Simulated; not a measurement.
# Tb2O4, PBE +U: a self-consistent calculation at fixed positions

Program: an electronic-structure code (development build), plane waves with its own PAW datasets. The cell is a known structure type with other elements put in, at an estimated volume. It was generated, and needn't be a real material.

## Input

Lengths are in Å, energies in eV and positions fractional. Keys for the starting density, mixing and convergence are left out.

```yaml
crystal:
  lattice:
    - [2.60059508, 2.60059508, 0.0]
    - [-2.60059508, 2.60059508, 0.0]
    - [0.0, 0.0, 5.20119017]
  atoms:
    - { symbol: Tb, position: [0.0, 0.0, 0.0], spin: 7.0 }
    - { symbol: Tb, position: [0.5, 0.5, 0.5], spin: -7.0 }
    - { symbol: O, position: [0.5, 0.0, 0.25] }
    - { symbol: O, position: [0.0, 0.5, 0.75] }
    - { symbol: O, position: [0.5, 0.0, 0.75] }
    - { symbol: O, position: [0.0, 0.5, 0.25] }
kpoints:
  mp_grid: { grid: [5, 5, 4], shift: [0.5, 0.5, 0.5] }
magnetization:
  spin_polarized: true
scf:
  occupations: { method: fermi_dirac, width: 0.0119 }
hamiltonian:
  pseudopotentials: { kind: paw }
  xc: pbe
  hubbard:
    projectors: all-electron-ortho-atomic
    sites: [{ species: Tb, l: f, u_eff: 5.57 }]
basis:
  ecutwfc: 420
```

## Result

- Free energy: -22162.0869 eV per cell, -3693.6811 eV per atom (its zero depends on the PAW datasets)
- Energy extrapolated to zero smearing: -22162.0862 eV per cell
- Valence electrons: 62
- k-points at the start of the run: 12
- Spin: collinear
- Total spin moment of the cell: about 0.0 μB

Electrons near each atom are the smooth valence density's integral over a sphere (radii in Å: Tb 1.40, O 0.95). The spheres may overlap, only waves up to 11 Å⁻¹ are summed, and the values aren't ionic charges. The spin moments are the program's own, from other spheres that don't overlap.

| Atom | Electrons | Spin moment, μB |
|---|---|---|
| Tb 1 | 16.93 | 6.37 |
| Tb 2 | 16.93 | -6.37 |
| O 3 | 5.74 | 0.00 |
| O 4 | 5.74 | 0.00 |
| O 5 | 5.74 | 0.00 |
| O 6 | 5.74 | 0.00 |

Long-wave Fourier components of the smooth valence density, as its integral over the cell times exp(-iG·r), in electrons:

| h k l | d, Å | Re | Im |
|---|---|---|---|
| 0 1 1 | 3.003 | 22.8 | 0.00 |
| 0 1 -1 | 3.003 | 22.8 | 0.00 |
| 1 0 1 | 3.003 | 22.8 | 0.00 |
| 1 0 -1 | 3.003 | 22.8 | 0.00 |
| 0 0 2 | 2.601 | 3.73 | 0.00 |
| 1 1 0 | 2.601 | 3.73 | 0.00 |
| 1 -1 0 | 2.601 | 3.73 | 0.00 |
| 1 1 2 | 1.839 | 23.9 | 0.00 |
| 1 1 -2 | 1.839 | 23.9 | 0.00 |
| 1 -1 2 | 1.839 | 23.9 | 0.00 |
| 1 -1 -2 | 1.839 | 23.9 | 0.00 |
| 0 2 0 | 1.839 | 23.9 | 0.00 |
| 2 0 0 | 1.839 | 23.9 | 0.00 |
| 0 1 3 | 1.568 | 9.83 | 0.00 |

This state isn't known to be the ground state. An open f shell has many self-consistent states, and a run often ends in a higher one.
